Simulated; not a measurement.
# C2PtRb2, a composed functional: a self-consistent calculation at fixed positions

Program: an electronic-structure code (development build), plane waves with its own PAW datasets. The cell is strained, with displaced atoms. It was generated, and needn't be a real material.

## Input

Lengths are in Å, energies in eV and positions fractional. Keys for the starting density, mixing and convergence are left out.

```yaml
crystal:
  lattice:
    - [5.403694, 0.000399, 0.000812]
    - [-2.701501, 4.67916, 0.000416]
    - [0.00079, 0.000924, 5.260861]
  atoms:
    - { symbol: C, position: [0.981306, 0.982882, 0.37762] }
    - { symbol: C, position: [0.996299, 0.011302, 0.607055] }
    - { symbol: Pt, position: [0.004239, 0.013346, 0.008682] }
    - { symbol: Rb, position: [0.332732, 0.65022, 0.261586] }
    - { symbol: Rb, position: [0.652277, 0.3034, 0.736082] }
kpoints:
  mp_grid: { grid: [4, 4, 4], shift: [0.0, 0.0, 0.0] }
magnetization:
  spin_polarized: false
scf:
  occupations: { method: fermi_dirac }
  lower_state_search: "off"
hamiltonian:
  pseudopotentials: { kind: paw }
  xc: { exchange: r2scan, correlation: pbe }
basis:
  ecutwfc: 500
```

## Result

- Free energy: -19593.8443 eV per cell, -3918.7689 eV per atom (its zero depends on the PAW datasets)
- Energy extrapolated to zero smearing: -19593.8443 eV per cell
- Valence electrons: 44
- k-points at the start of the run: 36
- Spin: not polarised

Electrons near each atom are the smooth valence density's integral over a sphere (radii in Å: C 1.06, Pt 1.40, Rb 1.40). The spheres may overlap, only waves up to 11 Å⁻¹ are summed, and the values aren't ionic charges.

| Atom | Electrons |
|---|---|
| C 1 | 4.50 |
| C 2 | 4.39 |
| Pt 3 | 17.25 |
| Rb 4 | 7.49 |
| Rb 5 | 7.48 |

Long-wave Fourier components of the smooth valence density, as its integral over the cell times exp(-iG·r), in electrons:

| h k l | d, Å | Re | Im |
|---|---|---|---|
| 0 0 1 | 5.261 | 9.06 | -1.09 |
| 1 0 0 | 4.680 | 14.6 | -0.24 |
| 0 1 0 | 4.679 | 15.5 | -1.96 |
| 1 -1 0 | 4.679 | 15.0 | 1.80 |
| 1 0 1 | 3.497 | 0.46 | -1.90 |
| 0 1 1 | 3.497 | 17.6 | -0.58 |
| 1 -1 1 | 3.497 | 17.1 | -1.20 |
| 1 -1 -1 | 3.496 | 0.16 | 2.22 |
| 1 0 -1 | 3.496 | 16.9 | 0.59 |
| 0 1 -1 | 3.496 | -0.41 | -1.39 |
| 1 1 0 | 2.702 | 20.7 | 0.64 |
| 2 -1 0 | 2.702 | 20.9 | 0.43 |
| 1 -2 0 | 2.701 | 20.6 | -0.21 |
| 0 0 2 | 2.630 | 3.33 | -1.14 |

This state isn't known to be the ground state.
